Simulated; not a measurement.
# KErSe2, a composed functional: a self-consistent calculation at fixed positions

Program: an electronic-structure code (development build), plane waves with its own PAW datasets. The cell is a known structure type with other elements put in, then strained and with its atoms displaced. It was generated, and needn't be a real material.

## Input

Lengths are in Å, energies in eV and positions fractional. Keys for the starting density, mixing and convergence are left out.

```yaml
crystal:
  lattice:
    - [2.081599, 3.573173, -0.040681]
    - [-2.081832, 3.573307, -0.002867]
    - [-0.069291, -2.42828, 8.370322]
  atoms:
    - { symbol: K, position: [0.510707, 0.492467, 0.471165] }
    - { symbol: Er, position: [0.93447, 0.063955, 0.979138] }
    - { symbol: Se, position: [0.258624, 0.273486, 0.778296] }
    - { symbol: Se, position: [0.774958, 0.727564, 0.259249] }
kpoints:
  mp_grid: { grid: [5, 5, 2], shift: [0.5, 0.0, 0.0] }
magnetization:
  spin_polarized: false
scf:
  occupations: { method: fermi_dirac }
  lower_state_search: "off"
hamiltonian:
  pseudopotentials: { kind: paw }
  xc: { exchange: pbe, correlation: lyp }
basis:
  ecutwfc: 420
```

## Result

- Free energy: -24558.9292 eV per cell, -6139.7323 eV per atom (its zero depends on the PAW datasets)
- Energy extrapolated to zero smearing: -24558.6124 eV per cell
- Valence electrons: 63
- k-points at the start of the run: 26
- Spin: not polarised

Electrons near each atom are the smooth valence density's integral over a sphere (radii in Å: K 1.40, Er 1.40, Se 1.40). The spheres may overlap, only waves up to 11 Å⁻¹ are summed, and the values aren't ionic charges.

| Atom | Electrons |
|---|---|
| K 1 | 7.90 |
| Er 2 | 19.85 |
| Se 3 | 15.06 |
| Se 4 | 14.96 |

Long-wave Fourier components of the smooth valence density, as its integral over the cell times exp(-iG·r), in electrons:

| h k l | d, Å | Re | Im |
|---|---|---|---|
| 0 0 1 | 8.354 | 14.1 | 0.98 |
| 0 0 2 | 4.177 | -2.71 | 12.8 |
| 0 1 0 | 3.566 | 5.42 | -6.55 |
| 1 0 0 | 3.550 | 10.1 | 6.65 |
| 1 1 -1 | 3.543 | 11.0 | -0.76 |
| 1 0 -1 | 3.477 | -3.07 | 2.68 |
| 0 1 -1 | 3.449 | -4.40 | -11.5 |
| 1 1 0 | 3.426 | -2.16 | 2.62 |
| 0 1 1 | 3.132 | 41.4 | -5.51 |
| 1 1 -2 | 3.119 | 41.5 | -2.78 |
| 1 0 1 | 3.092 | 39.6 | 3.23 |
| 1 0 -2 | 2.952 | 5.99 | 3.76 |
| 0 1 -2 | 2.910 | 6.99 | -7.18 |
| 1 1 1 | 2.894 | 6.01 | 1.95 |

This state isn't known to be the ground state.
